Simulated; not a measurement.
# Al2Hg2, a composed functional: a self-consistent calculation at fixed positions

Program: an electronic-structure code (development build), plane waves with its own PAW datasets. The cell is a known structure type with other elements put in, at an estimated volume. It was generated, and needn't be a real material.

## Input

Lengths are in Å, energies in eV and positions fractional. Keys for the starting density, mixing and convergence are left out.

```yaml
crystal:
  lattice:
    - [3.775902, 0.0, 0.0]
    - [-1.887951, 3.270031, 0.0]
    - [0.0, 0.0, 6.041686]
  atoms:
    - { symbol: Al, position: [0.3333, 0.6667, 0.0] }
    - { symbol: Al, position: [0.6666, 0.3333, 0.5] }
    - { symbol: Hg, position: [0.3333, 0.6667, 0.38] }
    - { symbol: Hg, position: [0.6666, 0.3333, 0.88] }
kpoints:
  mp_grid: { grid: [6, 6, 3], shift: [0.0, 0.0, 0.0] }
magnetization:
  spin_polarized: false
scf:
  occupations: { method: fermi_dirac, width: 0.051 }
  lower_state_search: "off"
hamiltonian:
  pseudopotentials: { kind: paw }
  xc: { exchange: rpw86, correlation: lyp }
basis:
  ecutwfc: 420
```

## Result

- Free energy: -28852.0298 eV per cell, -7213.0075 eV per atom (its zero depends on the PAW datasets)
- Energy extrapolated to zero smearing: -28852.0210 eV per cell
- Valence electrons: 46
- k-points at the start of the run: 26
- Spin: not polarised

Electrons near each atom are the smooth valence density's integral over a sphere (radii in Å: Al 1.40, Hg 1.40). The spheres may overlap, only waves up to 11 Å⁻¹ are summed, and the values aren't ionic charges.

| Atom | Electrons |
|---|---|
| Al 1 | 3.07 |
| Al 2 | 3.07 |
| Hg 3 | 19.21 |
| Hg 4 | 19.21 |

Long-wave Fourier components of the smooth valence density, as its integral over the cell times exp(-iG·r), in electrons:

| h k l | d, Å | Re | Im |
|---|---|---|---|
| 0 1 0 | 3.270 | -14.0 | 0.00 |
| 1 0 0 | 3.270 | -14.0 | 0.00 |
| 1 -1 0 | 3.270 | -14.0 | 0.00 |
| 0 0 2 | 3.021 | 2.68 | 25.1 |
| 0 1 1 | 2.876 | 14.2 | -14.4 |
| 0 1 -1 | 2.876 | -14.2 | -14.4 |
| 1 0 1 | 2.876 | -14.2 | 14.4 |
| 1 0 -1 | 2.876 | 14.2 | 14.4 |
| 1 -1 1 | 2.876 | 14.2 | -14.4 |
| 1 -1 -1 | 2.876 | -14.2 | -14.4 |
| 0 1 2 | 2.219 | -0.59 | -8.91 |
| 0 1 -2 | 2.219 | -0.59 | 8.91 |
| 1 0 2 | 2.219 | -0.58 | -8.91 |
| 1 0 -2 | 2.219 | -0.59 | 8.91 |

This state isn't known to be the ground state.
